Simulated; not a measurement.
# Zr2S2Si2, Hartree-Fock: a self-consistent calculation at fixed positions

Program: an electronic-structure code (development build), plane waves with its own PAW datasets. The cell is a known structure type with other elements put in, at an estimated volume. It was generated, and needn't be a real material.

## Input

Lengths are in Å, energies in eV and positions fractional. Keys for the starting density, mixing and convergence are left out.

```yaml
crystal:
  lattice:
    - [3.512016, 0.0, 0.0]
    - [0.0, 3.512016, 0.0]
    - [0.0, 0.0, 7.838069]
  atoms:
    - { symbol: Zr, position: [0.0, 0.5, 0.263] }
    - { symbol: Zr, position: [0.5, 0.0, 0.737] }
    - { symbol: S, position: [0.0, 0.5, 0.62] }
    - { symbol: S, position: [0.5, 0.0, 0.38] }
    - { symbol: Si, position: [0.0, 0.0, 0.0] }
    - { symbol: Si, position: [0.5, 0.5, 0.0] }
kpoints:
  mp_grid: { grid: [3, 3, 2], shift: [0, 0, 0] }
magnetization:
  spin_polarized: false
scf:
  occupations: { method: cold, width: 0.1422 }
hamiltonian:
  pseudopotentials: { kind: paw }
  xc: hf
basis:
  ecutwfc: 420
```

## Result

The hybrid ran on the mesh above. Its free energy and density were then corrected to a 5×5×3 mesh, by adding the change that a PBE run showed between the two meshes.

- Free energy: -11302.9964 eV per cell, -1883.8327 eV per atom (its zero depends on the PAW datasets)
- Valence electrons: 44
- k-points at the start of the run: 6
- Spin: not polarised

Electrons near each atom are the smooth valence density's integral over a sphere (radii in Å: Zr 1.40, S 1.32, Si 1.40). The spheres may overlap, only waves up to 11 Å⁻¹ are summed, and the values aren't ionic charges.

| Atom | Electrons |
|---|---|
| Zr 1 | 9.95 |
| Zr 2 | 9.95 |
| S 3 | 5.66 |
| S 4 | 5.66 |
| Si 5 | 3.88 |
| Si 6 | 3.88 |

Long-wave Fourier components of the smooth valence density, as its integral over the cell times exp(-iG·r), in electrons:

| h k l | d, Å | Re | Im |
|---|---|---|---|
| 0 0 1 | 7.838 | -2.75 | 0.00 |
| 0 0 2 | 3.919 | -10.6 | 0.00 |
| 0 1 1 | 3.205 | 0.00 | 8.32 |
| 0 1 -1 | 3.205 | 0.00 | -8.32 |
| 1 0 1 | 3.205 | 0.00 | -8.32 |
| 1 0 -1 | 3.205 | 0.00 | 8.32 |
| 0 1 2 | 2.615 | 0.00 | 2.66 |
| 0 1 -2 | 2.615 | 0.00 | -2.66 |
| 1 0 2 | 2.615 | 0.00 | -2.66 |
| 1 0 -2 | 2.615 | 0.00 | 2.66 |
| 0 0 3 | 2.613 | 5.95 | 0.00 |
| 1 1 0 | 2.483 | -11.4 | 0.00 |
| 1 -1 0 | 2.483 | -11.4 | 0.00 |
| 1 1 1 | 2.367 | 3.88 | 0.00 |

This state isn't known to be the ground state.
